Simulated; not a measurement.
# Sm2Sn4Cu2, PBE: a self-consistent calculation at fixed positions

Program: an electronic-structure code (development build), plane waves with its own PAW datasets. The cell is a known structure type with other elements put in, then strained and with its atoms displaced. It was generated, and needn't be a real material.

## Input

Lengths are in Å, energies in eV and positions fractional. Keys for the starting density, mixing and convergence are left out.

```yaml
crystal:
  lattice:
    - [4.274904, -0.014286, 0.05504]
    - [-0.014286, 4.172832, -0.025667]
    - [0.129176, -0.06024, 9.841678]
  atoms:
    - { symbol: Sm, position: [0.262763, 0.245442, 0.232222] }
    - { symbol: Sm, position: [0.80856, 0.71333, 0.752326] }
    - { symbol: Sn, position: [0.243838, 0.287667, 0.647147] }
    - { symbol: Sn, position: [0.742434, 0.714459, 0.358645] }
    - { symbol: Sn, position: [0.694329, 0.260464, 0.476797] }
    - { symbol: Sn, position: [0.309449, 0.770316, 0.490596] }
    - { symbol: Cu, position: [0.793522, 0.281205, 0.012368] }
    - { symbol: Cu, position: [0.224637, 0.744583, 0.970164] }
kpoints:
  mp_grid: { grid: [4, 4, 2], shift: [0.0, 0.0, 0.5] }
magnetization:
  spin_polarized: false
scf:
  occupations: { method: fermi_dirac }
  lower_state_search: "off"
hamiltonian:
  pseudopotentials: { kind: paw }
  xc: pbe
basis:
  ecutwfc: 420
```

## Result

- Free energy: -53816.7265 eV per cell, -6727.0908 eV per atom (its zero depends on the PAW datasets)
- Energy extrapolated to zero smearing: -53815.9400 eV per cell
- Valence electrons: 126
- k-points at the start of the run: 16
- Spin: not polarised

Electrons near each atom are the smooth valence density's integral over a sphere (radii in Å: Sm 1.40, Sn 1.40, Cu 1.40). The spheres may overlap, only waves up to 11 Å⁻¹ are summed, and the values aren't ionic charges.

| Atom | Electrons |
|---|---|
| Sm 1 | 13.79 |
| Sm 2 | 13.85 |
| Sn 3 | 12.79 |
| Sn 4 | 13.21 |
| Sn 5 | 13.18 |
| Sn 6 | 13.13 |
| Cu 7 | 18.21 |
| Cu 8 | 18.22 |

Long-wave Fourier components of the smooth valence density, as the integral over the cell of the density times exp(-iG·r), in electrons:

| h k l | d, Å | Re | Im |
|---|---|---|---|
| 0 0 1 | 9.839 | -3.86 | -0.28 |
| 0 0 2 | 4.919 | 24.8 | 5.95 |
| 1 0 0 | 4.274 | 2.86 | -1.07 |
| 0 1 0 | 4.173 | -10.1 | -0.03 |
| 1 0 1 | 3.958 | 13.8 | 4.87 |
| 1 0 -1 | 3.883 | 13.8 | -7.74 |
| 0 1 -1 | 3.858 | 9.46 | 1.50 |
| 0 1 1 | 3.825 | -12.4 | -4.02 |
| 0 0 3 | 3.280 | 23.7 | -2.08 |
| 1 0 2 | 3.268 | -15.2 | -0.25 |
| 0 1 -2 | 3.201 | 24.8 | 0.04 |
| 1 0 -2 | 3.186 | 10.1 | 2.81 |
| 0 1 2 | 3.163 | -24.5 | 0.50 |
| 1 -1 0 | 2.995 | -12.6 | -7.06 |

This state isn't known to be the ground state. Spin polarisation was switched off, and a magnetic state may lie much lower.
